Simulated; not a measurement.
# Mn4Te2O8, r2SCAN: a self-consistent calculation at fixed positions

Program: an electronic-structure code (development build), plane waves with its own PAW datasets. The cell is a known structure type with other elements put in, then strained and with its atoms displaced. It was generated, and needn't be a real material.

## Input

Lengths are in Å, energies in eV and positions fractional. Keys for the starting density, mixing and convergence are left out.

```yaml
crystal:
  lattice:
    - [5.681132, -0.010985, 0.00027]
    - [-0.019361, 9.878602, 0.025821]
    - [0.000152, 0.008224, 3.147682]
  atoms:
    - { symbol: Mn, position: [0.084929, 0.322254, 0.497564] }
    - { symbol: Mn, position: [0.922686, 0.676517, 0.491224] }
    - { symbol: Mn, position: [0.55522, 0.174305, 0.509071] }
    - { symbol: Mn, position: [0.431825, 0.822688, 0.501738] }
    - { symbol: Te, position: [0.997823, 0.001596, 0.013276] }
    - { symbol: Te, position: [0.50405, 0.500984, 0.003359] }
    - { symbol: O, position: [0.220509, 0.04594, 0.490281] }
    - { symbol: O, position: [0.772534, 0.955903, 0.516478] }
    - { symbol: O, position: [0.719632, 0.458264, 0.491043] }
    - { symbol: O, position: [0.270974, 0.550418, 0.501889] }
    - { symbol: O, position: [0.375631, 0.314057, 0.969507] }
    - { symbol: O, position: [0.630809, 0.685155, 0.006254] }
    - { symbol: O, position: [0.866701, 0.193002, 0.984938] }
    - { symbol: O, position: [0.122628, 0.816047, 0.032288] }
kpoints:
  mp_grid: { grid: [3, 2, 6], shift: [0.0, 0.0, 0.0] }
magnetization:
  spin_polarized: false
scf:
  occupations: { method: fermi_dirac }
  lower_state_search: "off"
hamiltonian:
  pseudopotentials: { kind: paw }
  xc: r2scan
basis:
  ecutwfc: 500
```

## Result

- Free energy: -34132.5695 eV per cell, -2438.0407 eV per atom (its zero depends on the PAW datasets)
- Energy extrapolated to zero smearing: -34132.3134 eV per cell
- Valence electrons: 140
- k-points at the start of the run: 20
- Spin: not polarised

Electrons near each atom are the smooth valence density's integral over a sphere (radii in Å: Mn 1.40, Te 1.40, O 0.95). The spheres may overlap, only waves up to 11 Å⁻¹ are summed, and the values aren't ionic charges.

| Atom | Electrons |
|---|---|
| Mn 1 | 13.91 |
| Mn 2 | 13.94 |
| Mn 3 | 13.92 |
| Mn 4 | 13.89 |
| Te 5 | 14.60 |
| Te 6 | 14.65 |
| O 7 | 5.73 |
| O 8 | 5.71 |
| O 9 | 5.74 |
| O 10 | 5.68 |
| O 11 | 5.69 |
| O 12 | 5.71 |
| O 13 | 5.64 |
| O 14 | 5.69 |

Long-wave Fourier components of the smooth valence density, as its integral over the cell times exp(-iG·r), in electrons:

| h k l | d, Å | Re | Im |
|---|---|---|---|
| 0 1 0 | 9.878 | 0.05 | 0.12 |
| 1 0 0 | 5.681 | -1.37 | -0.65 |
| 0 2 0 | 4.939 | -2.92 | -1.02 |
| 1 -1 0 | 4.933 | 16.0 | -1.00 |
| 1 1 0 | 4.917 | 11.1 | 0.11 |
| 1 -2 0 | 3.735 | -15.2 | 0.97 |
| 1 2 0 | 3.720 | 15.8 | 1.51 |
| 0 3 0 | 3.293 | 0.25 | 0.73 |
| 0 0 1 | 3.148 | -23.6 | -0.82 |
| 0 1 1 | 3.004 | 2.39 | -0.40 |
| 0 1 -1 | 2.995 | -3.07 | -0.36 |
| 1 -3 0 | 2.854 | 43.5 | -0.42 |
| 1 3 0 | 2.844 | 44.1 | 0.46 |
| 2 0 0 | 2.841 | 25.7 | -0.38 |

This state isn't known to be the ground state.
